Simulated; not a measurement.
# Sb2Te2I, r2SCAN: a self-consistent calculation at fixed positions

Program: an electronic-structure code (development build), plane waves with its own PAW datasets. The cell is a crystal's, with a point defect. It was generated, and needn't be a real material.

## Input

Lengths are in Å, energies in eV and positions fractional. Keys for the starting density, mixing and convergence are left out.

```yaml
crystal:
  lattice:
    - [7.261415, 0.02828, 0.015443]
    - [0.422748, 5.749991, 3.838012]
    - [-1.125907, -1.049921, 3.935958]
  atoms:
    - { symbol: Sb, position: [0.767881, 0.492958, 0.678943] }
    - { symbol: Sb, position: [0.247527, 0.46091, 0.36218] }
    - { symbol: Te, position: [0.045554, 0.255522, 0.930985] }
    - { symbol: Te, position: [0.883103, 0.740905, 0.08786] }
    - { symbol: I, position: [0.339872, 0.784537, 0.72795] }
kpoints:
  mp_grid: { grid: [3, 3, 5], shift: [0.0, 0.5, 0.5] }
magnetization:
  spin_polarized: true
scf:
  occupations: { method: fermi_dirac }
hamiltonian:
  pseudopotentials: { kind: paw }
  xc: r2scan
basis:
  ecutwfc: 500
```

## Result

- Free energy: -34513.9953 eV per cell, -6902.7991 eV per atom (its zero depends on the PAW datasets)
- Energy extrapolated to zero smearing: -34513.9455 eV per cell
- Valence electrons: 79
- k-points at the start of the run: 23
- Spin: collinear, with every site's spin moment under 0.01 μB

Electrons near each atom are the smooth valence density's integral over a sphere (radii in Å: Sb 1.40, Te 1.40, I 1.40). The spheres may overlap, only waves up to 11 Å⁻¹ are summed, and the values aren't ionic charges.

| Atom | Electrons |
|---|---|
| Sb 1 | 13.35 |
| Sb 2 | 12.94 |
| Te 3 | 14.41 |
| Te 4 | 14.09 |
| I 5 | 15.07 |

Long-wave Fourier components of the smooth valence density, as its integral over the cell times exp(-iG·r), in electrons:

| h k l | d, Å | Re | Im |
|---|---|---|---|
| 1 0 0 | 6.916 | 17.7 | -7.42 |
| 0 1 0 | 6.540 | -23.8 | 10.9 |
| 1 1 0 | 5.170 | -7.34 | -13.5 |
| 1 -1 0 | 4.421 | -0.80 | 6.58 |
| 0 1 1 | 3.922 | 7.36 | 0.58 |
| 1 0 -1 | 3.899 | 19.3 | 12.7 |
| 0 0 1 | 3.856 | 6.80 | 12.4 |
| 1 -1 -1 | 3.769 | 5.27 | 16.6 |
| 2 0 0 | 3.458 | -14.2 | 16.8 |
| 2 1 0 | 3.275 | -8.10 | -9.41 |
| 0 2 0 | 3.270 | -12.0 | 9.39 |
| 1 2 0 | 3.152 | -2.03 | 3.03 |
| 1 1 1 | 3.140 | 21.8 | 7.67 |
| 2 0 -1 | 3.070 | 22.4 | 4.06 |

This state isn't known to be the ground state.
